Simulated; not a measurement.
# Eu2Au4O8, r2SCAN: a self-consistent calculation at fixed positions

Program: an electronic-structure code (development build), plane waves with its own PAW datasets. The cell is a known structure type with other elements put in, at an estimated volume. It was generated, and needn't be a real material.

## Input

Lengths are in Å, energies in eV and positions fractional. Keys for the starting density, mixing and convergence are left out.

```yaml
crystal:
  lattice:
    - [0.0, 6.197211, 0.0]
    - [6.197211, 0.0, 0.0]
    - [3.098605, 3.098605, -5.197984]
  atoms:
    - { symbol: Eu, position: [0.375, 0.125, 0.75] }
    - { symbol: Eu, position: [0.625, 0.875, 0.25] }
    - { symbol: Au, position: [0.5, 0.5, 0.0] }
    - { symbol: Au, position: [0.0, 0.5, 0.5] }
    - { symbol: Au, position: [0.0, 0.5, 0.0] }
    - { symbol: Au, position: [0.0, 0.0, 0.5] }
    - { symbol: O, position: [0.3714, 0.4786, 0.35] }
    - { symbol: O, position: [0.9786, 0.2786, 0.85] }
    - { symbol: O, position: [0.7786, 0.1714, 0.35] }
    - { symbol: O, position: [0.6714, 0.8714, 0.85] }
    - { symbol: O, position: [0.6286, 0.5214, 0.65] }
    - { symbol: O, position: [0.0214, 0.7214, 0.15] }
    - { symbol: O, position: [0.2214, 0.8286, 0.65] }
    - { symbol: O, position: [0.3286, 0.1286, 0.15] }
kpoints:
  mp_grid: { grid: [4, 4, 4], shift: [0.0, 0.0, 0.0] }
magnetization:
  spin_polarized: false
scf:
  occupations: { method: cold, width: 0.277 }
hamiltonian:
  pseudopotentials: { kind: paw }
  xc: r2scan
basis:
  ecutwfc: 500
```

## Result

- Free energy: -74746.2520 eV per cell, -5339.0180 eV per atom (its zero depends on the PAW datasets)
- Energy extrapolated to zero smearing: -74746.1810 eV per cell
- Valence electrons: 158
- k-points at the start of the run: 36 (the crystal's symmetry wasn't imposed)
- Spin: not polarised

Electrons near each atom are the smooth valence density's integral over a sphere (radii in Å: Eu 1.40, Au 1.40, O 0.95). The spheres may overlap, only waves up to 11 Å⁻¹ are summed, and the values aren't ionic charges.

| Atom | Electrons |
|---|---|
| Eu 1 | 14.52 |
| Eu 2 | 14.52 |
| Au 3 | 17.99 |
| Au 4 | 17.99 |
| Au 5 | 17.99 |
| Au 6 | 17.99 |
| O 7 | 5.64 |
| O 8 | 5.64 |
| O 9 | 5.64 |
| O 10 | 5.64 |
| O 11 | 5.64 |
| O 12 | 5.64 |
| O 13 | 5.64 |
| O 14 | 5.64 |

Long-wave Fourier components of the smooth valence density, as its integral over the cell times exp(-iG·r), in electrons:

| h k l | d, Å | Re | Im |
|---|---|---|---|
| 0 1 0 | 5.323 | -12.8 | 0.00 |
| 1 0 0 | 5.323 | 12.8 | 0.00 |
| 0 1 1 | 5.323 | -12.8 | 0.00 |
| 1 0 1 | 5.323 | -12.8 | 0.00 |
| 1 1 0 | 3.350 | -15.9 | 0.00 |
| 1 -1 1 | 3.350 | 15.9 | 0.01 |
| 1 -1 -1 | 3.350 | -15.9 | -0.01 |
| 1 1 2 | 3.350 | 15.9 | 0.00 |
| 0 2 1 | 3.099 | -1.65 | 0.00 |
| 2 0 1 | 3.099 | 1.64 | 0.00 |
| 0 1 -1 | 3.025 | -26.2 | 0.00 |
| 1 0 -1 | 3.025 | -26.2 | 0.00 |
| 0 1 2 | 3.025 | -26.2 | 0.00 |
| 1 0 2 | 3.025 | 26.2 | 0.00 |

This state isn't known to be the ground state.
